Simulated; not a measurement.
# Al4Ag4, r2SCAN: a self-consistent calculation at fixed positions

Program: an electronic-structure code (development build), plane waves with its own PAW datasets. The cell is disordered. It was generated, and needn't be a real material.

## Input

Lengths are in Å, energies in eV and positions fractional. Keys for the starting density, mixing and convergence are left out.

```yaml
crystal:
  lattice:
    - [4.99585, 0.17625, -0.099359]
    - [0.161597, 4.512766, 1.404002]
    - [0.509954, -1.473801, 5.703826]
  atoms:
    - { symbol: Al, position: [0.180331, 0.542915, 0.372588] }
    - { symbol: Al, position: [0.029129, 0.055227, 0.36956] }
    - { symbol: Al, position: [0.96553, 0.337891, 0.789287] }
    - { symbol: Al, position: [0.679257, 0.720838, 0.472452] }
    - { symbol: Ag, position: [0.181051, 0.82263, 0.753204] }
    - { symbol: Ag, position: [0.632893, 0.300386, 0.150882] }
    - { symbol: Ag, position: [0.670936, 0.81037, 0.927999] }
    - { symbol: Ag, position: [0.524436, 0.225983, 0.607632] }
kpoints:
  mp_grid: { grid: [4, 4, 3], shift: [0.5, 0.5, 0.5] }
magnetization:
  spin_polarized: false
scf:
  occupations: { method: gaussian, width: 0.0178 }
  lower_state_search: "off"
hamiltonian:
  pseudopotentials: { kind: paw }
  xc: r2scan
basis:
  ecutwfc: 500
```

## Result

- Free energy: -32575.2914 eV per cell, -4071.9114 eV per atom (its zero depends on the PAW datasets)
- Energy extrapolated to zero smearing: -32575.2913 eV per cell
- Valence electrons: 88
- k-points at the start of the run: 24
- Spin: not polarised

Electrons near each atom are the smooth valence density's integral over a sphere (radii in Å: Al 1.40, Ag 1.40). The spheres may overlap, only waves up to 11 Å⁻¹ are summed, and the values aren't ionic charges.

| Atom | Electrons |
|---|---|
| Al 1 | 2.30 |
| Al 2 | 2.28 |
| Al 3 | 2.17 |
| Al 4 | 2.23 |
| Ag 5 | 18.32 |
| Ag 6 | 18.21 |
| Ag 7 | 18.21 |
| Ag 8 | 18.34 |

Long-wave Fourier components of the smooth valence density, as its integral over the cell times exp(-iG·r), in electrons:

| h k l | d, Å | Re | Im |
|---|---|---|---|
| 0 0 1 | 5.896 | 8.04 | 19.9 |
| 1 0 0 | 4.983 | -24.5 | 14.1 |
| 0 1 0 | 4.714 | 9.20 | -1.66 |
| 1 0 1 | 3.914 | 13.2 | 18.0 |
| 0 1 1 | 3.772 | -19.5 | 27.7 |
| 1 0 -1 | 3.706 | -14.9 | 13.6 |
| 0 1 -1 | 3.599 | 20.5 | 1.13 |
| 1 1 0 | 3.530 | 12.5 | 16.8 |
| 1 -1 0 | 3.328 | -10.2 | -23.4 |
| 1 1 1 | 3.134 | -6.52 | -11.2 |
| 0 0 2 | 2.948 | -6.00 | -12.4 |
| 1 1 -1 | 2.933 | -1.92 | -5.61 |
| 1 -1 1 | 2.902 | 9.84 | 8.84 |
| 1 -1 -1 | 2.894 | 1.63 | 12.9 |

This state isn't known to be the ground state.
